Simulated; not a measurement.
# Pr4Ge8Ni4, r2SCAN: a self-consistent calculation at fixed positions

Program: an electronic-structure code (development build), plane waves with its own PAW datasets. The cell is a known structure type with other elements put in, at an estimated volume. It was generated, and needn't be a real material.

## Input

Lengths are in Å, energies in eV and positions fractional. Keys for the starting density, mixing and convergence are left out.

```yaml
crystal:
  lattice:
    - [0.0, 8.620924, 0.0]
    - [4.207175, 0.0, 0.0]
    - [2.103587, 4.310462, -8.048752]
  atoms:
    - { symbol: Pr, position: [0.70395, 0.20395, 0.5921] }
    - { symbol: Pr, position: [0.29605, 0.79605, 0.4079] }
    - { symbol: Pr, position: [0.26022, 0.0, 0.0] }
    - { symbol: Pr, position: [0.73978, 0.0, 0.0] }
    - { symbol: Ge, position: [0.35258, 0.19582, 0.60836] }
    - { symbol: Ge, position: [0.03906, 0.19582, 0.60836] }
    - { symbol: Ge, position: [0.64742, 0.80418, 0.39164] }
    - { symbol: Ge, position: [0.96094, 0.80418, 0.39164] }
    - { symbol: Ge, position: [0.92037, 0.42037, 0.15926] }
    - { symbol: Ge, position: [0.07963, 0.57963, 0.84074] }
    - { symbol: Ge, position: [0.57696, 0.57696, 0.84608] }
    - { symbol: Ge, position: [0.42304, 0.42304, 0.15392] }
    - { symbol: Ni, position: [0.60116, 0.35219, 0.29562] }
    - { symbol: Ni, position: [0.10322, 0.35219, 0.29562] }
    - { symbol: Ni, position: [0.39884, 0.64781, 0.70438] }
    - { symbol: Ni, position: [0.89678, 0.64781, 0.70438] }
kpoints:
  mp_grid: { grid: [3, 5, 3], shift: [0.0, 0.5, 0.0] }
magnetization:
  spin_polarized: false
scf:
  occupations: { method: fermi_dirac }
hamiltonian:
  pseudopotentials: { kind: paw }
  xc: r2scan
basis:
  ecutwfc: 500
```

## Result

- Free energy: -85605.5887 eV per cell, -5350.3493 eV per atom (its zero depends on the PAW datasets)
- Energy extrapolated to zero smearing: -85604.9481 eV per cell
- Valence electrons: 236
- k-points at the start of the run: 23 (the crystal's symmetry wasn't imposed)
- Spin: not polarised

Electrons near each atom are the smooth valence density's integral over a sphere (radii in Å: Pr 1.40, Ge 1.40, Ni 1.38). The spheres may overlap, only waves up to 11 Å⁻¹ are summed, and the values aren't ionic charges.

| Atom | Electrons |
|---|---|
| Pr 1 | 10.51 |
| Pr 2 | 10.51 |
| Pr 3 | 10.40 |
| Pr 4 | 10.40 |
| Ge 5 | 13.15 |
| Ge 6 | 13.15 |
| Ge 7 | 13.15 |
| Ge 8 | 13.15 |
| Ge 9 | 13.02 |
| Ge 10 | 13.02 |
| Ge 11 | 13.26 |
| Ge 12 | 13.26 |
| Ni 13 | 17.95 |
| Ni 14 | 17.95 |
| Ni 15 | 17.95 |
| Ni 16 | 17.95 |

Long-wave Fourier components of the smooth valence density, as its integral over the cell times exp(-iG·r), in electrons:

| h k l | d, Å | Re | Im |
|---|---|---|---|
| 0 0 1 | 8.049 | -27.6 | 0.00 |
| 1 0 0 | 7.600 | 1.29 | 0.00 |
| 1 0 1 | 7.600 | 1.29 | 0.00 |
| 1 0 2 | 4.556 | -10.6 | 0.00 |
| 1 0 -1 | 4.556 | -10.6 | 0.00 |
| 2 0 1 | 4.311 | -34.1 | 0.00 |
| 0 1 0 | 4.071 | -41.1 | 0.00 |
| 0 1 1 | 4.071 | -41.1 | 0.00 |
| 0 0 2 | 4.024 | -37.6 | 0.00 |
| 2 0 0 | 3.800 | 27.4 | 0.00 |
| 2 0 2 | 3.800 | 27.4 | 0.00 |
| 1 1 1 | 3.781 | 8.81 | 0.00 |
| 1 -1 0 | 3.781 | 8.81 | 0.00 |
| 1 1 0 | 3.422 | -7.18 | 0.00 |

This state isn't known to be the ground state.
